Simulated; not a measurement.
# Sm3Rh3Tl3, r2SCAN: a self-consistent calculation at fixed positions

Program: an electronic-structure code (development build), plane waves with its own PAW datasets. The cell is a known structure type with other elements put in, then strained and with its atoms displaced. It was generated, and needn't be a real material.

## Input

Lengths are in Å, energies in eV and positions fractional. Keys for the starting density, mixing and convergence are left out.

```yaml
crystal:
  lattice:
    - [7.868046, -0.023541, -0.108827]
    - [-3.95441, 6.931685, -0.017371]
    - [-0.053694, -0.040897, 4.008379]
  atoms:
    - { symbol: Sm, position: [0.620504, 0.987417, 0.517934] }
    - { symbol: Sm, position: [0.448079, 0.414487, 0.513414] }
    - { symbol: Sm, position: [0.004232, 0.616785, 0.455278] }
    - { symbol: Rh, position: [0.981621, 0.985187, 0.457101] }
    - { symbol: Tl, position: [0.224338, 0.974907, 0.046493] }
    - { symbol: Tl, position: [0.807392, 0.77897, 0.995325] }
    - { symbol: Tl, position: [0.010701, 0.238801, 0.943047] }
    - { symbol: Rh, position: [0.312105, 0.647084, 0.978723] }
    - { symbol: Rh, position: [0.68467, 0.355593, 0.040704] }
kpoints:
  mp_grid: { grid: [3, 3, 5], shift: [0.5, 0.5, 0.5] }
magnetization:
  spin_polarized: false
scf:
  occupations: { method: fermi_dirac, width: 0.0527 }
  lower_state_search: standard
hamiltonian:
  pseudopotentials: { kind: paw }
  xc: r2scan
basis:
  ecutwfc: 500
```

## Result

- Free energy: -78383.3166 eV per cell, -8709.2574 eV per atom (its zero depends on the PAW datasets)
- Energy extrapolated to zero smearing: -78383.2209 eV per cell
- Valence electrons: 138
- k-points at the start of the run: 23
- Spin: not polarised

Electrons near each atom are the smooth valence density's integral over a sphere (radii in Å: Sm 1.40, Rh 1.40, Tl 1.40). The spheres may overlap, only waves up to 11 Å⁻¹ are summed, and the values aren't ionic charges.

| Atom | Electrons |
|---|---|
| Sm 1 | 13.66 |
| Sm 2 | 13.65 |
| Sm 3 | 13.76 |
| Rh 4 | 16.64 |
| Tl 5 | 11.46 |
| Tl 6 | 11.68 |
| Tl 7 | 11.40 |
| Rh 8 | 16.11 |
| Rh 9 | 16.19 |

Long-wave Fourier components of the smooth valence density, as its integral over the cell times exp(-iG·r), in electrons:

| h k l | d, Å | Re | Im |
|---|---|---|---|
| 0 1 0 | 6.919 | 2.15 | 6.55 |
| 1 -1 0 | 6.857 | 6.67 | -3.69 |
| 1 0 0 | 6.820 | 11.1 | 5.02 |
| 0 0 1 | 4.007 | 6.67 | -5.16 |
| 1 -2 0 | 3.990 | 15.6 | 10.8 |
| 1 1 0 | 3.968 | 23.9 | 12.6 |
| 2 -1 0 | 3.933 | 16.9 | -1.42 |
| 1 0 -1 | 3.507 | -4.15 | -1.21 |
| 0 1 -1 | 3.499 | -12.5 | 0.63 |
| 1 -1 -1 | 3.480 | 1.28 | -1.15 |
| 0 2 0 | 3.459 | 13.2 | 6.95 |
| 1 -1 1 | 3.439 | -21.6 | -0.79 |
| 0 1 1 | 3.437 | -9.06 | -3.15 |
| 2 -2 0 | 3.429 | 0.88 | -4.64 |

This state isn't known to be the ground state.
